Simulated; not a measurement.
# Br4I2Cs2Pd, PBE: a self-consistent calculation at fixed positions

Program: an electronic-structure code (development build), plane waves with its own PAW datasets. The cell is a crystal's, with a point defect. It was generated, and needn't be a real material.

## Input

Lengths are in Å, energies in eV and positions fractional. Keys for the starting density, mixing and convergence are left out.

```yaml
crystal:
  lattice:
    - [-4.259531, 4.282798, 4.470421]
    - [4.300659, -4.303177, 4.527895]
    - [4.213622, 4.257268, -4.489464]
  atoms:
    - { symbol: Br, position: [0.982761, 0.993021, 0.969338] }
    - { symbol: I, position: [0.328132, 0.338504, 0.993551] }
    - { symbol: I, position: [0.657173, 0.637129, 0.993961] }
    - { symbol: Cs, position: [0.723649, 0.220141, 0.48606] }
    - { symbol: Cs, position: [0.256576, 0.746111, 0.511336] }
    - { symbol: Br, position: [0.193705, 0.196941, 0.414198] }
    - { symbol: Pd, position: [0.210191, 0.791991, 0.982617] }
    - { symbol: Br, position: [0.802254, 0.816914, 0.613432] }
    - { symbol: Br, position: [0.807273, 0.208788, 0.013981] }
kpoints:
  mp_grid: { grid: [3, 3, 3], shift: [0.0, 0.5, 0.0] }
magnetization:
  spin_polarized: false
scf:
  occupations: { method: fermi_dirac }
  lower_state_search: "off"
hamiltonian:
  pseudopotentials: { kind: paw }
  xc: pbe
basis:
  ecutwfc: 420
```

## Result

- Free energy: -44474.5251 eV per cell, -4941.6139 eV per atom (its zero depends on the PAW datasets)
- Energy extrapolated to zero smearing: -44474.4788 eV per cell
- Valence electrons: 98
- k-points at the start of the run: 14
- Spin: not polarised

Electrons near each atom are the smooth valence density's integral over a sphere (radii in Å: Br 1.40, I 1.40, Cs 1.40, Pd 1.40). The spheres may overlap, only waves up to 11 Å⁻¹ are summed, and the values aren't ionic charges.

| Atom | Electrons |
|---|---|
| Br 1 | 6.42 |
| I 2 | 15.04 |
| I 3 | 15.03 |
| Cs 4 | 6.68 |
| Cs 5 | 6.68 |
| Br 6 | 6.06 |
| Pd 7 | 17.06 |
| Br 8 | 6.29 |
| Br 9 | 6.18 |

Long-wave Fourier components of the smooth valence density, as its integral over the cell times exp(-iG·r), in electrons:

| h k l | d, Å | Re | Im |
|---|---|---|---|
| 0 1 0 | 6.212 | -0.92 | 8.70 |
| 0 1 -1 | 6.208 | -1.39 | 8.44 |
| 1 0 0 | 6.181 | -1.12 | -10.5 |
| 1 0 -1 | 6.156 | -2.34 | -10.5 |
| 1 -1 0 | 6.062 | 14.2 | -4.00 |
| 0 0 1 | 5.997 | 34.2 | 4.05 |
| 1 1 -1 | 4.499 | 12.6 | -4.06 |
| 1 -1 1 | 4.270 | 16.7 | -4.44 |
| 1 -1 -1 | 4.257 | 15.2 | -7.21 |
| 0 2 -1 | 3.629 | -1.72 | 6.33 |
| 1 1 0 | 3.604 | 13.7 | 0.38 |
| 2 0 -1 | 3.596 | -7.42 | -1.63 |
| 1 1 -2 | 3.593 | 12.7 | -3.65 |
| 1 -2 1 | 3.537 | -23.7 | 7.76 |

This state isn't known to be the ground state.
